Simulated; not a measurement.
# Pr2Si2, PBE: a self-consistent calculation at fixed positions

Program: an electronic-structure code (development build), plane waves with its own PAW datasets. The cell is a known structure type with other elements put in, at an estimated volume. It was generated, and needn't be a real material.

## Input

Lengths are in Å, energies in eV and positions fractional. Keys for the starting density, mixing and convergence are left out.

```yaml
crystal:
  lattice:
    - [2.90246665, 2.90246665, 5.80493331]
    - [-2.90246665, 2.90246665, 0.0]
    - [2.90246665, 2.90246665, 0.0]
  atoms:
    - { symbol: Pr, position: [0.0, 0.0, 0.0] }
    - { symbol: Pr, position: [0.5, 0.5, 0.0] }
    - { symbol: Si, position: [0.0, 0.5, 0.5] }
    - { symbol: Si, position: [0.5, 0.0, 0.5] }
kpoints:
  mp_grid: { grid: [3, 5, 5], shift: [0.0, 0.0, 0.0] }
magnetization:
  spin_polarized: true
scf:
  occupations: { method: fermi_dirac, width: 0.0365 }
hamiltonian:
  pseudopotentials: { kind: paw }
  xc: pbe
basis:
  ecutwfc: 420
```

## Result

- Free energy: -15141.9161 eV per cell, -3785.4790 eV per atom (its zero depends on the PAW datasets)
- Energy extrapolated to zero smearing: -15141.8963 eV per cell
- Valence electrons: 34
- k-points at the start of the run: 38 (the crystal's symmetry wasn't imposed)
- Spin: collinear
- Total spin moment of the cell: about 0.0 μB

Electrons near each atom are the smooth valence density's integral over a sphere (radii in Å: Pr 1.40, Si 1.40). The spheres may overlap, only waves up to 11 Å⁻¹ are summed, and the values aren't ionic charges. The spin moments are the program's own, from other spheres that don't overlap.

| Atom | Electrons | Spin moment, μB |
|---|---|---|
| Pr 1 | 10.48 | 1.78 |
| Pr 2 | 10.48 | -1.78 |
| Si 3 | 3.36 | 0.00 |
| Si 4 | 3.36 | 0.00 |

Long-wave Fourier components of the smooth valence density, as its integral over the cell times exp(-iG·r), in electrons:

| h k l | d, Å | Re | Im |
|---|---|---|---|
| 0 0 1 | 3.352 | 9.93 | 0.00 |
| 1 1 0 | 3.352 | 9.93 | 0.00 |
| 1 -1 0 | 3.352 | 9.93 | 0.00 |
| 2 0 1 | 3.352 | 9.93 | 0.00 |
| 2 0 0 | 2.902 | 12.5 | 0.00 |
| 1 1 1 | 2.902 | 12.5 | 0.00 |
| 1 -1 1 | 2.902 | 12.5 | 0.00 |
| 1 1 -1 | 2.052 | 5.30 | 0.00 |
| 1 -1 -1 | 2.052 | 5.30 | 0.00 |
| 3 1 1 | 2.052 | 5.30 | 0.00 |
| 3 -1 1 | 2.052 | 5.30 | 0.00 |
| 2 0 2 | 2.052 | 5.30 | 0.00 |
| 0 2 0 | 2.052 | 5.31 | 0.00 |
| 2 0 -1 | 1.750 | 3.22 | 0.00 |

This state isn't known to be the ground state. An open f shell has many self-consistent states, and a run often ends in a higher one.
